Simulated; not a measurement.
# Rh2Sb4, a composed functional: a self-consistent calculation at fixed positions

Program: an electronic-structure code (development build), plane waves with its own PAW datasets. The cell is a known structure type with other elements put in, at an estimated volume. It was generated, and needn't be a real material.

## Input

Lengths are in Å, energies in eV and positions fractional. Keys for the starting density, mixing and convergence are left out.

```yaml
crystal:
  lattice:
    - [5.901066, 0.0, 0.0]
    - [0.0, 6.617852, 0.0]
    - [0.0, 0.0, 3.152114]
  atoms:
    - { symbol: Rh, position: [0.0, 0.0, 0.0] }
    - { symbol: Rh, position: [0.5, 0.5, 0.5] }
    - { symbol: Sb, position: [0.1812, 0.359, 0.0] }
    - { symbol: Sb, position: [0.8188, 0.641, 0.0] }
    - { symbol: Sb, position: [0.6812, 0.141, 0.5] }
    - { symbol: Sb, position: [0.3188, 0.859, 0.5] }
kpoints:
  mp_grid: { grid: [2, 2, 4], shift: [0, 0, 0] }
magnetization:
  spin_polarized: false
scf:
  occupations: { method: fermi_dirac }
hamiltonian:
  pseudopotentials: { kind: paw }
  xc: { exchange: pbe, correlation: pbe, exx: { coeff: 0.248 } }
basis:
  ecutwfc: 420
```

## Result

The hybrid ran on the mesh above. Its free energy and density were then corrected to a 3×3×6 mesh, by adding the change that a PBE run showed between the two meshes.

- Free energy: -38763.2046 eV per cell, -6460.5341 eV per atom (its zero depends on the PAW datasets)
- Valence electrons: 94
- k-points at the start of the run: 12
- Spin: not polarised

Electrons near each atom are the smooth valence density's integral over a sphere (radii in Å: Rh 1.40, Sb 1.40). The spheres may overlap, only waves up to 11 Å⁻¹ are summed, and the values aren't ionic charges.

| Atom | Electrons |
|---|---|
| Rh 1 | 16.59 |
| Rh 2 | 16.59 |
| Sb 3 | 13.22 |
| Sb 4 | 13.22 |
| Sb 5 | 13.22 |
| Sb 6 | 13.22 |

Long-wave Fourier components of the smooth valence density, as the integral over the cell of the density times exp(-iG·r), in electrons:

| h k l | d, Å | Re | Im |
|---|---|---|---|
| 1 1 0 | 4.404 | 15.2 | 0.00 |
| 1 -1 0 | 4.404 | 15.2 | 0.00 |
| 0 2 0 | 3.309 | 15.7 | 0.00 |
| 2 0 0 | 2.950 | -1.35 | 0.00 |
| 1 2 0 | 2.886 | 30.4 | 0.00 |
| 1 -2 0 | 2.886 | -30.4 | 0.00 |
| 0 1 1 | 2.846 | -0.92 | 0.00 |
| 0 1 -1 | 2.846 | -0.92 | 0.00 |
| 1 0 1 | 2.780 | 34.0 | 0.00 |
| 1 0 -1 | 2.780 | 34.0 | 0.00 |
| 2 1 0 | 2.695 | -19.0 | 0.00 |
| 2 -1 0 | 2.695 | 19.0 | 0.00 |
| 1 1 1 | 2.563 | -21.6 | 0.00 |
| 1 1 -1 | 2.563 | -21.6 | 0.00 |

This state isn't known to be the ground state.
